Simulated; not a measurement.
# NiCr2RuS3, r2SCAN: a self-consistent calculation at fixed positions

Program: an electronic-structure code (development build), plane waves with its own PAW datasets. The cell is a crystal's, with a point defect. It was generated, and needn't be a real material.

## Input

Lengths are in Å, energies in eV and positions fractional. Keys for the starting density, mixing and convergence are left out.

```yaml
crystal:
  lattice:
    - [0.003814, 3.264538, -0.001819]
    - [5.655, 0.006624, 0.001532]
    - [-2.729856, 1.632033, -5.320805]
  atoms:
    - { symbol: Ni, position: [0.558907, 0.496037, 0.98336] }
    - { symbol: Cr, position: [0.23437, 0.785143, 0.519922] }
    - { symbol: Cr, position: [0.741169, 0.218404, 0.484497] }
    - { symbol: Ru, position: [0.927726, 0.436126, 0.220603] }
    - { symbol: S, position: [0.145589, 0.522636, 0.741285] }
    - { symbol: S, position: [0.359392, 0.95638, 0.222116] }
    - { symbol: S, position: [0.594114, 0.045816, 0.775307] }
kpoints:
  mp_grid: { grid: [6, 4, 4], shift: [0.5, 0.5, 0.5] }
magnetization:
  spin_polarized: false
scf:
  occupations: { method: fermi_dirac }
  lower_state_search: "off"
hamiltonian:
  pseudopotentials: { kind: paw }
  xc: r2scan
total_charge: 1
basis:
  ecutwfc: 500
```

## Result

- Free energy: -21232.7361 eV per cell, -3033.2480 eV per atom (its zero depends on the PAW datasets)
- Energy extrapolated to zero smearing: -21232.6008 eV per cell
- Valence electrons: 79
- k-points at the start of the run: 48
- Spin: not polarised

Electrons near each atom are the smooth valence density's integral over a sphere (radii in Å: Ni 1.38, Cr 1.40, Ru 1.40, S 1.32). The spheres may overlap, only waves up to 11 Å⁻¹ are summed, and the values aren't ionic charges.

| Atom | Electrons |
|---|---|
| Ni 1 | 18.38 |
| Cr 2 | 13.63 |
| Cr 3 | 13.81 |
| Ru 4 | 15.14 |
| S 5 | 5.58 |
| S 6 | 5.43 |
| S 7 | 5.51 |

Long-wave Fourier components of the smooth valence density, as its integral over the cell times exp(-iG·r), in electrons:

| h k l | d, Å | Re | Im |
|---|---|---|---|
| 0 0 1 | 5.319 | -4.10 | -6.61 |
| 0 1 0 | 5.030 | -19.1 | -4.96 |
| 0 1 -1 | 4.957 | -15.6 | -7.18 |
| 1 0 1 | 3.122 | -7.84 | -3.15 |
| 1 0 0 | 3.120 | -5.85 | 6.70 |
| 0 1 1 | 3.028 | -22.7 | 3.97 |
| 0 1 -2 | 2.981 | -6.59 | 2.26 |
| 1 1 0 | 2.830 | 20.5 | -8.47 |
| 0 2 -1 | 2.827 | 22.5 | 4.53 |
| 1 -1 1 | 2.824 | 24.1 | 4.20 |
| 0 0 2 | 2.660 | 15.2 | -1.09 |
| 0 2 0 | 2.515 | 7.87 | 6.15 |
| 1 1 1 | 2.509 | -15.2 | -1.14 |
| 1 -1 0 | 2.503 | -16.8 | -5.85 |

This state isn't known to be the ground state.
